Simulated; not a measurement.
# Cd2Ti2H6, PBE0: a self-consistent calculation at fixed positions

Program: an electronic-structure code (development build), plane waves with its own PAW datasets. The cell is a known structure type with other elements put in, at an estimated volume. It was generated, and needn't be a real material.

## Input

Lengths are in Å, energies in eV and positions fractional. Keys for the starting density, mixing and convergence are left out.

```yaml
crystal:
  lattice:
    - [2.314989, -1.70676, -4.253229]
    - [0.0, 2.876142, -4.253229]
    - [3.37881, 1.70676, 4.253229]
  atoms:
    - { symbol: Cd, position: [0.342, 0.342, 0.026] }
    - { symbol: Cd, position: [0.658, 0.658, 0.974] }
    - { symbol: Ti, position: [0.156, 0.156, 0.468] }
    - { symbol: Ti, position: [0.844, 0.844, 0.532] }
    - { symbol: H, position: [0.54, 0.97, 0.77] }
    - { symbol: H, position: [0.26, 0.54, 0.77] }
    - { symbol: H, position: [0.97, 0.26, 0.77] }
    - { symbol: H, position: [0.46, 0.03, 0.23] }
    - { symbol: H, position: [0.74, 0.46, 0.23] }
    - { symbol: H, position: [0.03, 0.74, 0.23] }
kpoints:
  mp_grid: { grid: [3, 3, 2], shift: [0, 0, 0] }
magnetization:
  spin_polarized: false
scf:
  occupations: { method: fermi_dirac }
hamiltonian:
  pseudopotentials: { kind: paw }
  xc: pbe0
basis:
  ecutwfc: 420
```

## Result

The hybrid ran on the mesh above. Its free energy and density were then corrected to a 4×4×4 mesh, by adding the change that a PBE run showed between the two meshes.

- Free energy: -21605.1592 eV per cell, -2160.5159 eV per atom (its zero depends on the PAW datasets)
- Valence electrons: 70
- k-points at the start of the run: 10
- Spin: not polarised

Electrons near each atom are the smooth valence density's integral over a sphere (radii in Å: Cd 1.40, Ti 1.40, H 0.66). The spheres may overlap, only waves up to 11 Å⁻¹ are summed, and the values aren't ionic charges.

| Atom | Electrons |
|---|---|
| Cd 1 | 18.91 |
| Cd 2 | 18.91 |
| Ti 3 | 10.73 |
| Ti 4 | 10.73 |
| H 5 | 0.67 |
| H 6 | 0.67 |
| H 7 | 0.67 |
| H 8 | 0.67 |
| H 9 | 0.67 |
| H 10 | 0.67 |

Long-wave Fourier components of the smooth valence density, as its integral over the cell times exp(-iG·r), in electrons:

| h k l | d, Å | Re | Im |
|---|---|---|---|
| 0 0 1 | 4.861 | 14.8 | 0.00 |
| 1 0 0 | 4.253 | -7.66 | 0.00 |
| 0 1 0 | 4.253 | -7.65 | 0.00 |
| 1 1 -1 | 4.253 | -7.66 | 0.00 |
| 0 1 -1 | 3.796 | -19.8 | 0.00 |
| 1 0 -1 | 3.796 | -19.8 | 0.00 |
| 1 1 0 | 3.796 | -19.8 | 0.00 |
| 1 0 1 | 2.819 | -26.3 | 0.00 |
| 1 1 -2 | 2.819 | -26.3 | 0.00 |
| 0 1 1 | 2.819 | -26.3 | 0.00 |
| 1 -1 0 | 2.567 | 34.8 | 0.00 |
| 2 1 -1 | 2.567 | 34.8 | 0.00 |
| 1 2 -1 | 2.567 | 34.8 | 0.00 |
| 0 1 -2 | 2.439 | -3.54 | 0.00 |

This state isn't known to be the ground state.
